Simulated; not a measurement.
# Mn2SbS4Br2, PBE: a self-consistent calculation at fixed positions

Program: an electronic-structure code (development build), plane waves with its own PAW datasets. The cell is a crystal's, with a point defect. It was generated, and needn't be a real material.

## Input

Lengths are in Å, energies in eV and positions fractional. Keys for the starting density, mixing and convergence are left out.

```yaml
crystal:
  lattice:
    - [-0.006867, 3.861349, -0.033531]
    - [6.250686, -1.94197, -0.151075]
    - [0.418904, 0.083149, -9.68424]
  atoms:
    - { symbol: Mn, position: [0.03494, 0.993782, 0.515145] }
    - { symbol: Sb, position: [0.694086, 0.397136, 0.179451] }
    - { symbol: S, position: [0.919114, 0.838152, 0.762766] }
    - { symbol: S, position: [0.101473, 0.145924, 0.237147] }
    - { symbol: Br, position: [0.363857, 0.736126, 0.434175] }
    - { symbol: Br, position: [0.639294, 0.255415, 0.572382] }
    - { symbol: S, position: [0.40671, 0.699325, 0.044851] }
    - { symbol: S, position: [0.643445, 0.29458, 0.939616] }
    - { symbol: Mn, position: [0.00473, 0.011498, 0.987078] }
kpoints:
  mp_grid: { grid: [5, 3, 2], shift: [0.5, 0.0, 0.5] }
magnetization:
  spin_polarized: false
scf:
  occupations: { method: fermi_dirac }
  lower_state_search: "off"
hamiltonian:
  pseudopotentials: { kind: paw }
  xc: pbe
basis:
  ecutwfc: 420
```

## Result

- Free energy: -23455.2312 eV per cell, -2606.1368 eV per atom (its zero depends on the PAW datasets)
- Energy extrapolated to zero smearing: -23454.9575 eV per cell
- Valence electrons: 83
- k-points at the start of the run: 15
- Spin: not polarised

Electrons near each atom are the smooth valence density's integral over a sphere (radii in Å: Mn 1.40, Sb 1.40, S 1.32, Br 1.40). The spheres may overlap, only waves up to 11 Å⁻¹ are summed, and the values aren't ionic charges.

| Atom | Electrons |
|---|---|
| Mn 1 | 14.02 |
| Sb 2 | 13.01 |
| S 3 | 4.98 |
| S 4 | 5.31 |
| Br 5 | 6.00 |
| Br 6 | 5.99 |
| S 7 | 5.06 |
| S 8 | 5.15 |
| Mn 9 | 13.95 |

Long-wave Fourier components of the smooth valence density, as its integral over the cell times exp(-iG·r), in electrons:

| h k l | d, Å | Re | Im |
|---|---|---|---|
| 0 0 1 | 9.668 | 5.75 | -9.29 |
| 0 1 0 | 6.234 | 18.7 | -7.82 |
| 0 1 1 | 5.415 | -12.6 | 6.21 |
| 0 1 -1 | 5.080 | 1.07 | -15.0 |
| 0 0 2 | 4.834 | 22.2 | -9.04 |
| 0 1 2 | 3.957 | 14.7 | 9.93 |
| 0 1 -2 | 3.697 | 29.2 | -1.83 |
| 1 -1 0 | 3.693 | 17.4 | -12.1 |
| 1 0 0 | 3.683 | 14.9 | 7.07 |
| 1 0 1 | 3.486 | 0.47 | 11.8 |
| 1 -1 -1 | 3.454 | 3.71 | -3.94 |
| 1 -1 1 | 3.445 | -0.17 | 3.25 |
| 1 0 -1 | 3.400 | -2.43 | 1.50 |
| 0 0 3 | 3.223 | -8.89 | 8.45 |

This state isn't known to be the ground state.
